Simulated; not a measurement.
# Cr7Zr4, PBE: a self-consistent calculation at fixed positions

Program: an electronic-structure code (development build), plane waves with its own PAW datasets. The cell is a crystal's, with a point defect. It was generated, and needn't be a real material.

## Input

Lengths are in Å, energies in eV and positions fractional. Keys for the starting density, mixing and convergence are left out.

```yaml
crystal:
  lattice:
    - [4.812521, -0.006055, -0.035926]
    - [-2.411504, 4.268436, 0.03986]
    - [-0.058809, 0.04139, 8.07789]
  atoms:
    - { symbol: Cr, position: [0.171046, 0.82753, 0.746671] }
    - { symbol: Cr, position: [0.332605, 0.160821, 0.244484] }
    - { symbol: Cr, position: [0.182366, 0.330264, 0.737654] }
    - { symbol: Cr, position: [0.832715, 0.188903, 0.24182] }
    - { symbol: Cr, position: [0.657457, 0.828597, 0.755746] }
    - { symbol: Zr, position: [0.336003, 0.675335, 0.069401] }
    - { symbol: Zr, position: [0.684737, 0.370219, 0.56577] }
    - { symbol: Zr, position: [0.341136, 0.663764, 0.436109] }
    - { symbol: Zr, position: [0.676865, 0.325787, 0.940364] }
    - { symbol: Cr, position: [0.999671, 0.000303, 0.000743] }
    - { symbol: Cr, position: [0.012764, 0.996357, 0.507405] }
kpoints:
  mp_grid: { grid: [4, 4, 3], shift: [0.5, 0.0, 0.5] }
magnetization:
  spin_polarized: false
scf:
  occupations: { method: fermi_dirac }
  lower_state_search: "off"
hamiltonian:
  pseudopotentials: { kind: paw }
  xc: pbe
basis:
  ecutwfc: 420
```

## Result

- Free energy: -40376.1229 eV per cell, -3670.5566 eV per atom (its zero depends on the PAW datasets)
- Energy extrapolated to zero smearing: -40375.8999 eV per cell
- Valence electrons: 146
- k-points at the start of the run: 24
- Spin: not polarised

Electrons near each atom are the smooth valence density's integral over a sphere (radii in Å: Cr 1.40, Zr 1.40). The spheres may overlap, only waves up to 11 Å⁻¹ are summed, and the values aren't ionic charges.

| Atom | Electrons |
|---|---|
| Cr 1 | 14.07 |
| Cr 2 | 13.77 |
| Cr 3 | 14.04 |
| Cr 4 | 13.75 |
| Cr 5 | 14.04 |
| Zr 6 | 10.33 |
| Zr 7 | 10.38 |
| Zr 8 | 10.32 |
| Zr 9 | 10.36 |
| Cr 10 | 13.85 |
| Cr 11 | 13.89 |

Long-wave Fourier components of the smooth valence density, as the integral over the cell of the density times exp(-iG·r), in electrons:

| h k l | d, Å | Re | Im |
|---|---|---|---|
| 0 0 1 | 8.077 | 0.34 | 13.2 |
| 0 1 0 | 4.265 | 20.8 | -8.72 |
| 1 -1 0 | 4.196 | 10.7 | 7.51 |
| 1 0 0 | 4.187 | 10.8 | -10.7 |
| 0 0 2 | 4.038 | -11.3 | -5.27 |
| 0 1 1 | 3.788 | -15.7 | -6.08 |
| 0 1 -1 | 3.756 | 21.5 | 3.46 |
| 1 -1 -1 | 3.751 | -2.49 | -6.34 |
| 1 0 -1 | 3.729 | -0.56 | -2.57 |
| 1 0 1 | 3.705 | -0.70 | 7.07 |
| 1 -1 1 | 3.696 | -2.15 | 9.02 |
| 0 1 2 | 2.948 | -4.68 | 8.52 |
| 1 -1 -2 | 2.936 | 7.58 | -6.81 |
| 1 0 -2 | 2.918 | 9.73 | 11.0 |

This state isn't known to be the ground state. Spin polarisation was switched off, and a magnetic state may lie much lower.
